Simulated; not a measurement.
# NiF, PBE: a self-consistent calculation at fixed positions

Program: an electronic-structure code (development build), plane waves with its own PAW datasets. The cell is a known structure type with other elements put in, then strained and with its atoms displaced. It was generated, and needn't be a real material.

## Input

Lengths are in Å, energies in eV and positions fractional. Keys for the starting density, mixing and convergence are left out.

```yaml
crystal:
  lattice:
    - [-0.000862, 2.064133, 2.065755]
    - [2.06958, -0.000796, 2.065688]
    - [2.071067, 2.065553, -0.002282]
  atoms:
    - { symbol: Ni, position: [0.971587, 0.974592, 0.019184] }
    - { symbol: F, position: [0.196807, 0.31596, 0.248008] }
kpoints:
  mp_grid: { grid: [7, 7, 7], shift: [0.5, 0.0, 0.0] }
magnetization:
  spin_polarized: true
  magnetic_field: 10.05
scf:
  occupations: { method: fermi_dirac }
hamiltonian:
  pseudopotentials: { kind: paw }
  xc: pbe
basis:
  ecutwfc: 420
```

## Result

- Free energy: -6643.7727 eV per cell, -3321.8864 eV per atom (its zero depends on the PAW datasets)
- Energy extrapolated to zero smearing: -6643.7418 eV per cell
- Valence electrons: 25
- k-points at the start of the run: 172
- Spin: collinear
- Total spin moment of the cell: about 1.0 μB

Electrons near each atom are the smooth valence density's integral over a sphere (radii in Å: Ni 1.38, F 0.96). The spheres may overlap, only waves up to 11 Å⁻¹ are summed, and the values aren't ionic charges. The spin moments are the program's own, from other spheres that don't overlap.

| Atom | Electrons | Spin moment, μB |
|---|---|---|
| Ni 1 | 19.61 | 0.82 |
| F 2 | 7.08 | 0.10 |

Long-wave Fourier components of the smooth valence density, as its integral over the cell times exp(-iG·r), in electrons:

| h k l | d, Å | Re | Im |
|---|---|---|---|
| 0 0 1 | 2.389 | 12.0 | -6.08 |
| 1 0 0 | 2.387 | 13.3 | -2.24 |
| 0 1 0 | 2.387 | 10.1 | -2.27 |
| 1 1 1 | 2.386 | 12.0 | 7.21 |
| 0 1 1 | 2.071 | 7.06 | 2.07 |
| 1 1 0 | 2.067 | 6.12 | 3.96 |
| 1 0 1 | 2.065 | 6.96 | -0.80 |
| 1 0 -1 | 1.464 | 9.73 | 3.06 |
| 1 1 2 | 1.462 | 10.1 | 0.59 |
| 1 -1 0 | 1.462 | 9.62 | 1.91 |
| 1 2 1 | 1.462 | 9.46 | 1.63 |
| 0 1 -1 | 1.462 | 9.78 | 1.06 |
| 2 1 1 | 1.460 | 9.47 | 3.60 |
| 0 1 2 | 1.249 | 6.71 | 1.25 |

This state isn't known to be the ground state.
